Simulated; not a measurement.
# O2N4H8C2, r2SCAN: a self-consistent calculation at fixed positions

Program: an electronic-structure code (development build), plane waves with its own PAW datasets. The cell is disordered. It was generated, and needn't be a real material.

## Input

Lengths are in Å, energies in eV and positions fractional. Keys for the starting density, mixing and convergence are left out.

```yaml
crystal:
  lattice:
    - [4.636555, 0.074253, -1.090371]
    - [0.423445, 5.754747, -0.747542]
    - [0.036657, 0.821216, 5.975648]
  atoms:
    - { symbol: O, position: [0.240056, 0.34773, 0.949563] }
    - { symbol: O, position: [0.092144, 0.110992, 0.28064] }
    - { symbol: "N", position: [0.421599, 0.695395, 0.838643] }
    - { symbol: "N", position: [0.606365, 0.506689, 0.239302] }
    - { symbol: "N", position: [0.740789, 0.282366, 0.913727] }
    - { symbol: "N", position: [0.537947, 0.993594, 0.125075] }
    - { symbol: H, position: [0.77716, 0.782184, 0.71143] }
    - { symbol: H, position: [0.254936, 0.773711, 0.223614] }
    - { symbol: H, position: [0.062649, 0.697597, 0.54994] }
    - { symbol: H, position: [0.528409, 0.866812, 0.455264] }
    - { symbol: H, position: [0.520709, 0.032329, 0.712693] }
    - { symbol: H, position: [0.847506, 0.496282, 0.630239] }
    - { symbol: H, position: [0.688758, 0.175858, 0.419824] }
    - { symbol: H, position: [0.958305, 0.643771, 0.972107] }
    - { symbol: C, position: [0.354536, 0.381172, 0.548673] }
    - { symbol: C, position: [0.056833, 0.044396, 0.68462] }
kpoints:
  mp_grid: { grid: [4, 3, 3], shift: [0.0, 0.0, 0.5] }
magnetization:
  spin_polarized: false
scf:
  occupations: { method: fermi_dirac, width: 0.0317 }
  lower_state_search: "off"
hamiltonian:
  pseudopotentials: { kind: paw }
  xc: r2scan
basis:
  ecutwfc: 500
```

## Result

- Free energy: -3250.9497 eV per cell, -203.1844 eV per atom (its zero depends on the PAW datasets)
- Energy extrapolated to zero smearing: -3250.9329 eV per cell
- Valence electrons: 48
- k-points at the start of the run: 19
- Spin: not polarised

Electrons near each atom are the smooth valence density's integral over a sphere (radii in Å: O 0.95, N 1.02, H 0.66, C 1.06). The spheres may overlap, only waves up to 11 Å⁻¹ are summed, and the values aren't ionic charges.

| Atom | Electrons |
|---|---|
| O 1 | 5.15 |
| O 2 | 5.17 |
| N 3 | 4.06 |
| N 4 | 4.04 |
| N 5 | 4.03 |
| N 6 | 4.01 |
| H 7 | 0.43 |
| H 8 | 0.36 |
| H 9 | 0.40 |
| H 10 | 0.39 |
| H 11 | 0.40 |
| H 12 | 0.39 |
| H 13 | 0.38 |
| H 14 | 0.37 |
| C 15 | 2.80 |
| C 16 | 2.82 |

Long-wave Fourier components of the smooth valence density, as its integral over the cell times exp(-iG·r), in electrons:

| h k l | d, Å | Re | Im |
|---|---|---|---|
| 0 0 1 | 5.882 | 6.99 | -0.08 |
| 0 1 0 | 5.776 | -0.17 | -8.29 |
| 1 0 0 | 4.614 | -5.13 | -4.39 |
| 0 1 1 | 4.194 | -4.05 | -6.01 |
| 1 0 -1 | 4.097 | -5.62 | -0.42 |
| 0 1 -1 | 4.053 | -0.21 | 0.99 |
| 1 1 0 | 3.837 | 3.20 | -4.98 |
| 1 1 -1 | 3.481 | 2.18 | -0.79 |
| 1 -1 0 | 3.411 | 6.08 | 4.16 |
| 1 0 1 | 3.294 | -2.31 | 0.65 |
| 1 -1 -1 | 3.218 | -1.29 | 6.30 |
| 1 1 1 | 3.000 | -6.29 | 0.87 |
| 0 0 2 | 2.941 | -3.25 | 2.94 |
| 0 2 0 | 2.888 | 1.28 | -0.56 |

This state isn't known to be the ground state.
